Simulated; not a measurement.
# Cu4BaAs2, PBE: a self-consistent calculation at fixed positions

Program: an electronic-structure code (development build), plane waves with its own PAW datasets. The cell is strained, with displaced atoms. It was generated, and needn't be a real material.

## Input

Lengths are in Å, energies in eV and positions fractional. Keys for the starting density, mixing and convergence are left out.

```yaml
crystal:
  lattice:
    - [2.092117, 3.615748, 0.063021]
    - [-2.088015, 3.61338, 0.009036]
    - [0.102655, -2.329548, 7.970843]
  atoms:
    - { symbol: Cu, position: [0.141648, 0.133932, 0.436334] }
    - { symbol: Cu, position: [0.914323, 0.836998, 0.56615] }
    - { symbol: Cu, position: [0.409202, 0.453747, 0.329178] }
    - { symbol: Cu, position: [0.538979, 0.594, 0.697455] }
    - { symbol: Ba, position: [0.02294, 0.978967, 0.976938] }
    - { symbol: As, position: [0.270875, 0.238496, 0.746881] }
    - { symbol: As, position: [0.732191, 0.763963, 0.271082] }
kpoints:
  mp_grid: { grid: [5, 5, 3], shift: [0.5, 0.5, 0.0] }
magnetization:
  spin_polarized: false
scf:
  occupations: { method: fermi_dirac }
  lower_state_search: "off"
hamiltonian:
  pseudopotentials: { kind: paw }
  xc: pbe
basis:
  ecutwfc: 420
```

## Result

- Free energy: -42164.2757 eV per cell, -6023.4680 eV per atom (its zero depends on the PAW datasets)
- Energy extrapolated to zero smearing: -42164.2534 eV per cell
- Valence electrons: 116
- k-points at the start of the run: 38
- Spin: not polarised

Electrons near each atom are the smooth valence density's integral over a sphere (radii in Å: Cu 1.40, Ba 1.40, As 1.40). The spheres may overlap, only waves up to 11 Å⁻¹ are summed, and the values aren't ionic charges.

| Atom | Electrons |
|---|---|
| Cu 1 | 18.70 |
| Cu 2 | 18.68 |
| Cu 3 | 18.73 |
| Cu 4 | 18.78 |
| Ba 5 | 7.49 |
| As 6 | 14.40 |
| As 7 | 14.27 |

Long-wave Fourier components of the smooth valence density, as its integral over the cell times exp(-iG·r), in electrons:

| h k l | d, Å | Re | Im |
|---|---|---|---|
| 0 0 1 | 7.992 | -41.8 | 2.82 |
| 0 0 2 | 3.996 | -17.6 | 7.47 |
| 1 0 0 | 3.596 | -3.23 | -9.47 |
| 0 1 0 | 3.570 | -3.12 | 6.51 |
| 1 1 -1 | 3.563 | -8.05 | -4.57 |
| 1 1 0 | 3.479 | 0.50 | 0.80 |
| 0 1 -1 | 3.474 | -1.36 | -3.38 |
| 1 0 -1 | 3.434 | -8.65 | 5.52 |
| 1 0 1 | 3.143 | -3.24 | 3.84 |
| 0 1 1 | 3.080 | -2.53 | -2.29 |
| 1 1 -2 | 3.068 | 3.56 | 3.01 |
| 1 1 1 | 2.914 | 6.57 | 0.36 |
| 0 1 -2 | 2.905 | 8.04 | -0.73 |
| 1 0 -2 | 2.845 | 18.0 | 2.12 |

This state isn't known to be the ground state.
